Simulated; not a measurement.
# Cu2As2Ba2, HSE06: a self-consistent calculation at fixed positions

Program: an electronic-structure code (development build), plane waves with its own PAW datasets. The cell is a known structure type with other elements put in, then strained and with its atoms displaced. It was generated, and needn't be a real material.

## Input

Lengths are in Å, energies in eV and positions fractional. Keys for the starting density, mixing and convergence are left out.

```yaml
crystal:
  lattice:
    - [4.337636, -0.001192, 0.033992]
    - [-2.16985, 3.933825, -0.118265]
    - [0.067884, -0.233523, 9.025241]
  atoms:
    - { symbol: Cu, position: [0.316456, 0.625295, 0.751728], spin: 1.0 }
    - { symbol: Cu, position: [0.677885, 0.352292, 0.253312], spin: 1.0 }
    - { symbol: As, position: [0.328227, 0.636049, 0.240576], spin: 0.0 }
    - { symbol: As, position: [0.659074, 0.332073, 0.756157], spin: 0.0 }
    - { symbol: Ba, position: [0.003396, 0.021454, 0.000843], spin: 0.0 }
    - { symbol: Ba, position: [0.014574, 0.027597, 0.507514], spin: 0.0 }
kpoints:
  mp_grid: { grid: [3, 3, 1], shift: [0, 0, 0] }
magnetization:
  spin_polarized: true
scf:
  occupations: { method: gaussian, width: 0.035 }
hamiltonian:
  pseudopotentials: { kind: paw }
  xc: hse06
basis:
  ecutwfc: 420
```

## Result

The hybrid ran on the mesh above. Its free energy and density were then corrected to a 5×5×2 mesh, by adding the change that a PBE run showed between the two meshes.

- Free energy: -34876.7049 eV per cell, -5812.7842 eV per atom (its zero depends on the PAW datasets)
- Valence electrons: 88
- k-points at the start of the run: 5
- Spin: collinear, with every site's spin moment under 0.01 μB

Electrons near each atom are the smooth valence density's integral over a sphere (radii in Å: Cu 1.40, As 1.40, Ba 1.40). The spheres may overlap, only waves up to 11 Å⁻¹ are summed, and the values aren't ionic charges.

| Atom | Electrons |
|---|---|
| Cu 1 | 18.49 |
| Cu 2 | 18.48 |
| As 3 | 14.13 |
| As 4 | 14.15 |
| Ba 5 | 7.37 |
| Ba 6 | 7.36 |

Long-wave Fourier components of the smooth valence density, as the integral over the cell of the density times exp(-iG·r), in electrons:

| h k l | d, Å | Re | Im |
|---|---|---|---|
| 0 0 1 | 9.015 | 1.24 | 0.36 |
| 0 0 2 | 4.508 | -46.6 | -0.07 |
| 0 1 0 | 3.929 | -24.6 | -4.44 |
| 1 0 0 | 3.797 | -15.5 | -1.26 |
| 1 -1 0 | 3.797 | -12.9 | 2.22 |
| 0 1 -1 | 3.672 | 4.68 | 0.33 |
| 1 -1 1 | 3.549 | -8.40 | 1.28 |
| 0 1 1 | 3.536 | -5.90 | 1.01 |
| 1 0 -1 | 3.514 | -9.47 | -0.27 |
| 1 0 1 | 3.485 | 8.61 | -0.45 |
| 1 -1 -1 | 3.452 | 7.78 | 0.37 |
| 0 1 -2 | 3.041 | 36.0 | 2.05 |
| 0 0 3 | 3.005 | -2.42 | 0.32 |
| 1 -1 2 | 2.961 | 28.8 | -1.12 |

This state isn't known to be the ground state.
